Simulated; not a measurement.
# Li4Dy4O8, a composed functional: a self-consistent calculation at fixed positions

Program: an electronic-structure code (development build), plane waves with its own PAW datasets. The cell is strained, with displaced atoms. It was generated, and needn't be a real material.

## Input

Lengths are in Å, energies in eV and positions fractional. Keys for the starting density, mixing and convergence are left out.

```yaml
crystal:
  lattice:
    - [6.362911, -0.014885, -0.030302]
    - [-0.014777, 6.264323, 0.022065]
    - [-3.17544, 0.027029, 5.804512]
  atoms:
    - { symbol: Li, position: [0.254136, 0.616454, 0.992343] }
    - { symbol: Li, position: [0.749656, 0.110316, 0.504009] }
    - { symbol: Li, position: [0.758497, 0.366779, 0.999076] }
    - { symbol: Li, position: [0.249269, 0.88096, 0.497238] }
    - { symbol: Dy, position: [0.243038, 0.142444, 0.00903] }
    - { symbol: Dy, position: [0.726088, 0.619598, 0.502278] }
    - { symbol: Dy, position: [0.74719, 0.886236, 0.01697] }
    - { symbol: Dy, position: [0.239635, 0.363268, 0.49776] }
    - { symbol: O, position: [0.999434, 0.147817, 0.208682] }
    - { symbol: O, position: [0.007677, 0.646981, 0.297349] }
    - { symbol: O, position: [0.006218, 0.855918, 0.808281] }
    - { symbol: O, position: [0.98142, 0.335417, 0.682518] }
    - { symbol: O, position: [0.46052, 0.115905, 0.751593] }
    - { symbol: O, position: [0.577655, 0.597031, 0.754579] }
    - { symbol: O, position: [0.558107, 0.889432, 0.257962] }
    - { symbol: O, position: [0.436797, 0.41061, 0.234552] }
kpoints:
  mp_grid: { grid: [3, 3, 3], shift: [0.0, 0.5, 0.0] }
magnetization:
  spin_polarized: false
scf:
  occupations: { method: fermi_dirac }
  lower_state_search: "off"
hamiltonian:
  pseudopotentials: { kind: paw }
  xc:
    exchange: { pbe: { weight: 1.0, kappa: 0.505, mu: 0.2624 } }
    correlation: lda
basis:
  ecutwfc: 420
```

## Result

- Free energy: -48315.8230 eV per cell, -3019.7389 eV per atom (its zero depends on the PAW datasets)
- Energy extrapolated to zero smearing: -48315.0345 eV per cell
- Valence electrons: 140
- k-points at the start of the run: 14
- Spin: not polarised

Electrons near each atom are the smooth valence density's integral over a sphere (radii in Å: Li 1.40, Dy 1.40, O 0.95). The spheres may overlap, only waves up to 11 Å⁻¹ are summed, and the values aren't ionic charges.

| Atom | Electrons |
|---|---|
| Li 1 | 2.94 |
| Li 2 | 2.95 |
| Li 3 | 2.89 |
| Li 4 | 2.73 |
| Dy 5 | 17.90 |
| Dy 6 | 17.93 |
| Dy 7 | 17.89 |
| Dy 8 | 17.93 |
| O 9 | 5.70 |
| O 10 | 5.62 |
| O 11 | 5.61 |
| O 12 | 5.66 |
| O 13 | 5.65 |
| O 14 | 5.64 |
| O 15 | 5.66 |
| O 16 | 5.69 |

Long-wave Fourier components of the smooth valence density, as the integral over the cell of the density times exp(-iG·r), in electrons:

| h k l | d, Å | Re | Im |
|---|---|---|---|
| 0 1 0 | 6.264 | -0.14 | -3.86 |
| 0 0 1 | 5.789 | -0.14 | -3.01 |
| 1 0 -1 | 5.585 | 2.72 | 0.11 |
| 1 0 0 | 5.568 | 0.78 | 1.18 |
| 0 1 1 | 4.266 | 40.8 | -1.63 |
| 0 1 -1 | 4.237 | 37.9 | 0.86 |
| 1 -1 -1 | 4.184 | -4.93 | 2.16 |
| 1 -1 0 | 4.163 | 43.5 | 4.34 |
| 1 1 0 | 4.160 | -39.2 | -2.25 |
| 1 1 -1 | 4.153 | -2.75 | 3.42 |
| 1 0 -2 | 3.305 | -0.19 | -1.44 |
| 1 0 1 | 3.295 | -0.81 | -0.85 |
| 2 0 -1 | 3.181 | -1.40 | 2.70 |
| 0 2 0 | 3.132 | -2.47 | -0.46 |

This state isn't known to be the ground state. Spin polarisation was switched off, and a magnetic state may lie much lower.
